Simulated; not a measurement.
# F12K2Nb2, r2SCAN: a self-consistent calculation at fixed positions

Program: an electronic-structure code (development build), plane waves with its own PAW datasets. The cell is strained, with displaced atoms. It was generated, and needn't be a real material.

## Input

Lengths are in Å, energies in eV and positions fractional. Keys for the starting density, mixing and convergence are left out.

```yaml
crystal:
  lattice:
    - [5.13252, -0.013465, 0.037799]
    - [-0.013465, 5.175105, -0.054554]
    - [0.073337, -0.105844, 10.244695]
  atoms:
    - { symbol: F, position: [0.286373, 0.111023, 0.123626] }
    - { symbol: F, position: [0.144077, 0.754435, 0.869281] }
    - { symbol: F, position: [0.744931, 0.912518, 0.083448] }
    - { symbol: F, position: [0.893526, 0.244935, 0.866933] }
    - { symbol: F, position: [0.722176, 0.119998, 0.624225] }
    - { symbol: F, position: [0.862642, 0.723884, 0.39049] }
    - { symbol: F, position: [0.296291, 0.85627, 0.602602] }
    - { symbol: F, position: [0.122614, 0.287829, 0.382702] }
    - { symbol: F, position: [0.325186, 0.716298, 0.258206] }
    - { symbol: F, position: [0.722155, 0.705213, 0.764146] }
    - { symbol: F, position: [0.724295, 0.287732, 0.245663] }
    - { symbol: F, position: [0.295246, 0.295613, 0.752245] }
    - { symbol: K, position: [0.504861, 0.527328, 0.992314] }
    - { symbol: K, position: [0.501497, 0.49733, 0.480553] }
    - { symbol: Nb, position: [0.985258, 0.01059, 0.236087] }
    - { symbol: Nb, position: [0.987554, 0.023356, 0.749732] }
kpoints:
  mp_grid: { grid: [4, 4, 2], shift: [0.5, 0.0, 0.5] }
magnetization:
  spin_polarized: false
scf:
  occupations: { method: fermi_dirac }
  lower_state_search: "off"
hamiltonian:
  pseudopotentials: { kind: paw }
  xc: r2scan
basis:
  ecutwfc: 500
```

## Result

- Free energy: -21941.4197 eV per cell, -1371.3387 eV per atom (its zero depends on the PAW datasets)
- Energy extrapolated to zero smearing: -21941.4196 eV per cell
- Valence electrons: 128
- k-points at the start of the run: 16
- Spin: not polarised

Electrons near each atom are the smooth valence density's integral over a sphere (radii in Å: F 0.96, K 1.40, Nb 1.40). The spheres may overlap, only waves up to 11 Å⁻¹ are summed, and the values aren't ionic charges.

| Atom | Electrons |
|---|---|
| F 1 | 6.68 |
| F 2 | 6.70 |
| F 3 | 6.68 |
| F 4 | 6.86 |
| F 5 | 6.69 |
| F 6 | 6.62 |
| F 7 | 6.65 |
| F 8 | 6.64 |
| F 9 | 6.64 |
| F 10 | 6.67 |
| F 11 | 6.69 |
| F 12 | 6.68 |
| K 13 | 7.83 |
| K 14 | 7.88 |
| Nb 15 | 10.91 |
| Nb 16 | 11.73 |

Long-wave Fourier components of the smooth valence density, as its integral over the cell times exp(-iG·r), in electrons:

| h k l | d, Å | Re | Im |
|---|---|---|---|
| 0 0 1 | 10.242 | 0.75 | 1.37 |
| 0 1 0 | 5.174 | 15.5 | -0.57 |
| 1 0 0 | 5.132 | 11.1 | 2.05 |
| 0 0 2 | 5.121 | -25.1 | 3.31 |
| 0 1 -1 | 4.657 | 5.23 | -1.19 |
| 1 0 1 | 4.615 | 0.75 | 3.16 |
| 0 1 1 | 4.580 | 3.95 | 1.29 |
| 1 0 -1 | 4.562 | 1.66 | -0.18 |
| 0 1 -2 | 3.678 | -14.6 | 28.9 |
| 1 -1 0 | 3.653 | 22.7 | 7.23 |
| 1 0 2 | 3.651 | -20.0 | 17.1 |
| 1 1 0 | 3.635 | 25.4 | -2.49 |
| 0 1 2 | 3.603 | -19.8 | -16.6 |
| 1 0 -2 | 3.599 | -20.8 | -16.7 |

This state isn't known to be the ground state.
